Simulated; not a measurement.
# Re2Co2O12C4, PBE +U: a self-consistent calculation at fixed positions

Program: an electronic-structure code (development build), plane waves with its own PAW datasets. The cell is a known structure type with other elements put in, at an estimated volume. It was generated, and needn't be a real material.

## Input

Lengths are in Å, energies in eV and positions fractional. Keys for the starting density, mixing and convergence are left out.

```yaml
crystal:
  lattice:
    - [0.0, 7.97318999, 0.0]
    - [-2.30166479, 1.32886466, 5.1395176]
    - [2.30166479, 1.32886466, 5.1395176]
  atoms:
    - { symbol: Re, position: [0.25, 0.25, 0.25], spin: 2.0 }
    - { symbol: Re, position: [0.75, 0.75, 0.75], spin: -2.0 }
    - { symbol: Co, position: [0.0, 0.0, 0.0], spin: 3.0 }
    - { symbol: Co, position: [0.5, 0.5, 0.5], spin: -3.0 }
    - { symbol: O, position: [0.22488, 0.88662, 0.8866], spin: 0.0 }
    - { symbol: O, position: [0.72488, 0.38662, 0.3866], spin: 0.0 }
    - { symbol: O, position: [0.44425, 0.66723, 0.10599], spin: 0.0 }
    - { symbol: O, position: [0.94425, 0.16723, 0.60599], spin: 0.0 }
    - { symbol: O, position: [0.44426, 0.10598, 0.66724], spin: 0.0 }
    - { symbol: O, position: [0.94426, 0.60598, 0.16724], spin: 0.0 }
    - { symbol: O, position: [0.05574, 0.83276, 0.39402], spin: 0.0 }
    - { symbol: O, position: [0.55574, 0.33276, 0.89402], spin: 0.0 }
    - { symbol: O, position: [0.27512, 0.6134, 0.61338], spin: 0.0 }
    - { symbol: O, position: [0.77512, 0.1134, 0.11338], spin: 0.0 }
    - { symbol: O, position: [0.05575, 0.39401, 0.83277], spin: 0.0 }
    - { symbol: O, position: [0.55575, 0.89401, 0.33277], spin: 0.0 }
    - { symbol: C, position: [0.369615, 0.891155, 0.891155], spin: 0.0 }
    - { symbol: C, position: [0.869615, 0.391155, 0.391155], spin: 0.0 }
    - { symbol: C, position: [0.130385, 0.608845, 0.608845], spin: 0.0 }
    - { symbol: C, position: [0.630385, 0.108845, 0.108845], spin: 0.0 }
kpoints:
  mp_grid: { grid: [3, 4, 4], shift: [0.5, 0.5, 0.5] }
magnetization:
  spin_polarized: true
scf:
  occupations: { method: fermi_dirac }
hamiltonian:
  pseudopotentials: { kind: paw }
  xc: pbe
  hubbard:
    projectors: atomic
    sites:
      - { species: Co, l: d, u_eff: 6.58 }
      - { species: Re, l: d, u_eff: 3.13 }
basis:
  ecutwfc: 420
```

## Result

- Free energy: -39765.0840 eV per cell, -1988.2542 eV per atom (its zero depends on the PAW datasets)
- Energy extrapolated to zero smearing: -39765.0825 eV per cell
- Valence electrons: 152
- k-points at the start of the run: 24
- Spin: collinear
- Total spin moment of the cell: about 0.0 μB

Electrons near each atom are the smooth valence density's integral over a sphere (radii in Å: Re 1.40, Co 1.39, O 0.95, C 1.06). The spheres may overlap, only waves up to 11 Å⁻¹ are summed, and the values aren't ionic charges. The spin moments are the program's own, from other spheres that don't overlap.

| Atom | Electrons | Spin moment, μB |
|---|---|---|
| Re 1 | 12.89 | 3.81 |
| Re 2 | 12.89 | -3.81 |
| Co 3 | 17.79 | 2.50 |
| Co 4 | 17.79 | -2.50 |
| O 5 | 6.26 | 0.03 |
| O 6 | 6.26 | -0.03 |
| O 7 | 6.26 | -0.02 |
| O 8 | 6.26 | 0.02 |
| O 9 | 6.26 | -0.01 |
| O 10 | 6.26 | 0.01 |
| O 11 | 6.26 | 0.02 |
| O 12 | 6.26 | -0.02 |
| O 13 | 6.26 | 0.01 |
| O 14 | 6.26 | -0.01 |
| O 15 | 6.25 | 0.01 |
| O 16 | 6.25 | -0.01 |
| C 17 | 7.67 | 0.00 |
| C 18 | 7.67 | 0.00 |
| C 19 | 7.67 | 0.01 |
| C 20 | 7.67 | -0.01 |

Long-wave Fourier components of the smooth valence density, as its integral over the cell times exp(-iG·r), in electrons:

| h k l | d, Å | Re | Im |
|---|---|---|---|
| 0 1 1 | 5.139 | 18.3 | 0.00 |
| 1 0 1 | 3.860 | 18.6 | 0.00 |
| 1 1 0 | 3.860 | 18.6 | 0.00 |
| 2 0 0 | 3.860 | 18.6 | 0.00 |
| 1 0 -1 | 3.541 | 19.0 | 0.00 |
| 1 -1 0 | 3.541 | 19.0 | 0.00 |
| 2 1 1 | 3.541 | 19.0 | 0.00 |
| 1 1 2 | 2.771 | 64.3 | 0.00 |
| 1 2 1 | 2.771 | 64.2 | 0.00 |
| 2 -1 -1 | 2.771 | 64.3 | 0.00 |
| 0 2 2 | 2.570 | -16.2 | 0.00 |
| 1 -2 -1 | 2.439 | -5.80 | 0.00 |
| 1 -1 -2 | 2.439 | -5.59 | 0.00 |
| 2 2 2 | 2.439 | -5.78 | 0.00 |

This state isn't known to be the ground state.
